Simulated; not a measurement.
# Nb4N4, PBE: a self-consistent calculation at fixed positions

Program: an electronic-structure code (development build), plane waves with its own PAW datasets. The cell is strained, with displaced atoms. It was generated, and needn't be a real material.

## Input

Lengths are in Å, energies in eV and positions fractional. Keys for the starting density, mixing and convergence are left out.

```yaml
crystal:
  lattice:
    - [-2.230202, 2.171086, 4.355763]
    - [2.074724, -2.18511, 4.285036]
    - [2.186102, 2.211737, -0.042375]
  atoms:
    - { symbol: Nb, position: [0.251855, 0.269218, 0.968596] }
    - { symbol: Nb, position: [0.265331, 0.729271, 0.519902] }
    - { symbol: Nb, position: [0.747716, 0.224235, 0.514708] }
    - { symbol: Nb, position: [0.741586, 0.731821, 0.010239] }
    - { symbol: "N", position: [0.008585, 0.998428, 0.000131] }
    - { symbol: "N", position: [0.005045, 0.49184, 0.478503] }
    - { symbol: "N", position: [0.499327, 0.004332, 0.492423] }
    - { symbol: "N", position: [0.475581, 0.497559, 0.982912] }
kpoints:
  mp_grid: { grid: [4, 4, 6], shift: [0.5, 0.5, 0.0] }
magnetization:
  spin_polarized: false
scf:
  occupations: { method: gaussian, width: 0.2156 }
  lower_state_search: "off"
hamiltonian:
  pseudopotentials: { kind: paw }
  xc: pbe
basis:
  ecutwfc: 420
```

## Result

- Free energy: -19751.9236 eV per cell, -2468.9905 eV per atom (its zero depends on the PAW datasets)
- Energy extrapolated to zero smearing: -19751.8833 eV per cell
- Valence electrons: 72
- k-points at the start of the run: 48
- Spin: not polarised

Electrons near each atom are the smooth valence density's integral over a sphere (radii in Å: Nb 1.40, N 1.02). The spheres may overlap, only waves up to 11 Å⁻¹ are summed, and the values aren't ionic charges.

| Atom | Electrons |
|---|---|
| Nb 1 | 12.12 |
| Nb 2 | 12.04 |
| Nb 3 | 11.91 |
| Nb 4 | 11.81 |
| N 5 | 5.07 |
| N 6 | 5.15 |
| N 7 | 5.16 |
| N 8 | 5.29 |

Long-wave Fourier components of the smooth valence density, as its integral over the cell times exp(-iG·r), in electrons:

| h k l | d, Å | Re | Im |
|---|---|---|---|
| 1 0 0 | 5.051 | -1.72 | -1.02 |
| 0 1 0 | 4.941 | -2.03 | -0.30 |
| 1 1 0 | 4.318 | 0.01 | 2.16 |
| 0 0 1 | 3.109 | -0.05 | 2.24 |
| 1 -1 0 | 3.061 | 0.18 | 3.42 |
| 0 1 -1 | 2.662 | -2.92 | 0.49 |
| 1 0 -1 | 2.655 | -1.42 | 0.21 |
| 1 0 1 | 2.640 | 2.13 | -1.17 |
| 2 1 0 | 2.629 | 0.80 | -1.28 |
| 0 1 1 | 2.601 | -0.24 | 0.10 |
| 1 2 0 | 2.582 | 4.05 | 0.01 |
| 1 1 -1 | 2.557 | -9.83 | -2.38 |
| 2 0 0 | 2.526 | -10.3 | 0.86 |
| 1 1 1 | 2.490 | -10.1 | 0.32 |

This state isn't known to be the ground state.
